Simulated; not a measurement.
# YAu2Ga2, PBE: a self-consistent calculation at fixed positions

Program: an electronic-structure code (development build), plane waves with its own PAW datasets. The cell is a known structure type with other elements put in, then strained and with its atoms displaced. It was generated, and needn't be a real material.

## Input

Lengths are in Å, energies in eV and positions fractional. Keys for the starting density, mixing and convergence are left out.

```yaml
crystal:
  lattice:
    - [0.000659, 4.46788, -0.129345]
    - [4.374674, 0.000659, 0.014448]
    - [2.169826, 2.393979, -5.217813]
  atoms:
    - { symbol: "Y", position: [0.919641, 0.094021, 0.992424] }
    - { symbol: Au, position: [0.794028, 0.217024, 0.503906] }
    - { symbol: Au, position: [0.220839, 0.76456, 0.467385] }
    - { symbol: Ga, position: [0.279331, 0.419968, 0.221379] }
    - { symbol: Ga, position: [0.643839, 0.679004, 0.73436] }
kpoints:
  mp_grid: { grid: [5, 5, 4], shift: [0.0, 0.5, 0.0] }
magnetization:
  spin_polarized: false
scf:
  occupations: { method: fermi_dirac }
  lower_state_search: "off"
hamiltonian:
  pseudopotentials: { kind: paw }
  xc: pbe
basis:
  ecutwfc: 420
```

## Result

- Free energy: -37713.2296 eV per cell, -7542.6459 eV per atom (its zero depends on the PAW datasets)
- Energy extrapolated to zero smearing: -37713.1835 eV per cell
- Valence electrons: 75
- k-points at the start of the run: 51
- Spin: not polarised

Electrons near each atom are the smooth valence density's integral over a sphere (radii in Å: Y 1.40, Au 1.40, Ga 1.40). The spheres may overlap, only waves up to 11 Å⁻¹ are summed, and the values aren't ionic charges.

| Atom | Electrons |
|---|---|
| Y 1 | 8.75 |
| Au 2 | 18.36 |
| Au 3 | 18.05 |
| Ga 4 | 12.88 |
| Ga 5 | 12.63 |

Long-wave Fourier components of the smooth valence density, as its integral over the cell times exp(-iG·r), in electrons:

| h k l | d, Å | Re | Im |
|---|---|---|---|
| 0 0 1 | 5.154 | -22.5 | -2.35 |
| 1 0 1 | 4.187 | -22.1 | -3.93 |
| 0 1 0 | 4.037 | -3.67 | 0.76 |
| 0 1 1 | 4.017 | -10.6 | -1.07 |
| 1 0 0 | 4.008 | 4.13 | 0.98 |
| 1 1 1 | 3.125 | -1.45 | -1.47 |
| 1 -1 0 | 3.123 | -5.03 | 16.4 |
| 1 0 2 | 2.804 | 18.6 | 6.89 |
| 1 -1 1 | 2.728 | 25.5 | 7.84 |
| 1 1 2 | 2.717 | 32.0 | 5.55 |
| 0 1 -1 | 2.711 | 8.88 | -7.76 |
| 0 1 2 | 2.693 | 13.0 | -2.94 |
| 1 0 -1 | 2.647 | 16.5 | 3.84 |
| 1 1 0 | 2.629 | 18.5 | 0.29 |

This state isn't known to be the ground state.
